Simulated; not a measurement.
# P4Zn2Te2, r2SCAN: a self-consistent calculation at fixed positions

Program: an electronic-structure code (development build), plane waves with its own PAW datasets. The cell is a known structure type with other elements put in, at an estimated volume. It was generated, and needn't be a real material.

## Input

Lengths are in Å, energies in eV and positions fractional. Keys for the starting density, mixing and convergence are left out.

```yaml
crystal:
  lattice:
    - [0.0, 6.09203, 0.0]
    - [6.09203, 0.0, 0.0]
    - [3.046015, 3.046015, -5.368738]
  atoms:
    - { symbol: P, position: [0.6679, 0.125, 0.25] }
    - { symbol: P, position: [0.875, 0.9179, 0.75] }
    - { symbol: P, position: [0.0821, 0.625, 0.25] }
    - { symbol: P, position: [0.375, 0.3321, 0.75] }
    - { symbol: Zn, position: [0.0, 0.0, 0.0] }
    - { symbol: Zn, position: [0.75, 0.25, 0.5] }
    - { symbol: Te, position: [0.25, 0.75, 0.5] }
    - { symbol: Te, position: [0.5, 0.5, 0.0] }
kpoints:
  mp_grid: { grid: [4, 4, 4], shift: [0.0, 0.0, 0.5] }
magnetization:
  spin_polarized: false
scf:
  occupations: { method: fermi_dirac }
  lower_state_search: "off"
hamiltonian:
  pseudopotentials: { kind: paw }
  xc: r2scan
basis:
  ecutwfc: 500
```

## Result

- Free energy: -23675.0988 eV per cell, -2959.3874 eV per atom (its zero depends on the PAW datasets)
- Energy extrapolated to zero smearing: -23675.0367 eV per cell
- Valence electrons: 76
- k-points at the start of the run: 11
- Spin: not polarised

Electrons near each atom are the smooth valence density's integral over a sphere (radii in Å: P 1.39, Zn 1.40, Te 1.40). The spheres may overlap, only waves up to 11 Å⁻¹ are summed, and the values aren't ionic charges.

| Atom | Electrons |
|---|---|
| P 1 | 4.39 |
| P 2 | 4.39 |
| P 3 | 4.39 |
| P 4 | 4.39 |
| Zn 5 | 11.44 |
| Zn 6 | 11.44 |
| Te 7 | 13.95 |
| Te 8 | 13.95 |

Long-wave Fourier components of the smooth valence density, as its integral over the cell times exp(-iG·r), in electrons:

| h k l | d, Å | Re | Im |
|---|---|---|---|
| 0 1 0 | 5.299 | -1.14 | 1.14 |
| 0 1 1 | 5.299 | -1.14 | -1.14 |
| 1 0 0 | 5.299 | -1.14 | -1.14 |
| 1 0 1 | 5.299 | -1.14 | 1.14 |
| 1 1 0 | 3.360 | 38.2 | 8.47 |
| 1 1 2 | 3.360 | 38.2 | -8.47 |
| 1 -1 1 | 3.360 | 38.2 | 8.47 |
| 1 -1 -1 | 3.360 | 38.2 | -8.47 |
| 0 1 2 | 3.086 | -1.64 | 1.64 |
| 0 1 -1 | 3.086 | -1.64 | -1.64 |
| 1 0 2 | 3.086 | -1.64 | -1.64 |
| 1 0 -1 | 3.086 | -1.64 | 1.64 |
| 0 2 1 | 3.046 | 29.2 | 0.00 |
| 2 0 1 | 3.046 | 29.2 | 0.00 |

This state isn't known to be the ground state.
